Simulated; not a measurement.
# Pt4V, r2SCAN: a self-consistent calculation at fixed positions

Program: an electronic-structure code (development build), plane waves with its own PAW datasets. The cell is a known structure type with other elements put in, then strained and with its atoms displaced. It was generated, and needn't be a real material.

## Input

Lengths are in Å, energies in eV and positions fractional. Keys for the starting density, mixing and convergence are left out.

```yaml
crystal:
  lattice:
    - [0.111828, 0.064423, 3.908714]
    - [3.121799, -3.049835, 1.992582]
    - [3.008517, 3.048381, -1.812236]
  atoms:
    - { symbol: Pt, position: [0.456071, 0.753706, 0.590377] }
    - { symbol: Pt, position: [0.352234, 0.415745, 0.826704] }
    - { symbol: Pt, position: [0.527816, 0.262739, 0.361643] }
    - { symbol: Pt, position: [0.762262, 0.667553, 0.219164] }
    - { symbol: V, position: [0.074152, 0.000628, 0.013158] }
kpoints:
  mp_grid: { grid: [5, 4, 4], shift: [0.0, 0.5, 0.5] }
magnetization:
  spin_polarized: false
scf:
  occupations: { method: fermi_dirac }
  lower_state_search: "off"
hamiltonian:
  pseudopotentials: { kind: paw }
  xc: r2scan
basis:
  ecutwfc: 500
```

## Result

- Free energy: -53062.2082 eV per cell, -10612.4416 eV per atom (its zero depends on the PAW datasets)
- Energy extrapolated to zero smearing: -53062.1376 eV per cell
- Valence electrons: 85
- k-points at the start of the run: 40
- Spin: not polarised

Electrons near each atom are the smooth valence density's integral over a sphere (radii in Å: Pt 1.40, V 1.40). The spheres may overlap, only waves up to 11 Å⁻¹ are summed, and the values aren't ionic charges.

| Atom | Electrons |
|---|---|
| Pt 1 | 17.62 |
| Pt 2 | 17.59 |
| Pt 3 | 17.55 |
| Pt 4 | 17.54 |
| V 5 | 12.33 |

Long-wave Fourier components of the smooth valence density, as its integral over the cell times exp(-iG·r), in electrons:

| h k l | d, Å | Re | Im |
|---|---|---|---|
| 0 1 0 | 4.347 | -9.50 | 5.09 |
| 0 0 1 | 4.338 | -1.41 | -5.35 |
| 1 1 0 | 3.381 | 4.52 | 2.69 |
| 1 0 0 | 3.347 | -21.5 | -2.86 |
| 1 1 -1 | 3.248 | 2.78 | -7.49 |
| 1 0 -1 | 3.207 | -1.00 | 0.31 |
| 0 1 -1 | 3.080 | 3.22 | 0.05 |
| 0 1 1 | 3.061 | 3.23 | -5.97 |
| 1 1 1 | 2.316 | 1.30 | 8.64 |
| 1 0 1 | 2.309 | 30.7 | -6.86 |
| 1 2 0 | 2.285 | 30.6 | -15.5 |
| 1 -1 0 | 2.254 | 16.3 | -4.55 |
| 1 2 -1 | 2.246 | -1.49 | -1.50 |
| 1 -1 -1 | 2.206 | 28.6 | -2.35 |

This state isn't known to be the ground state.
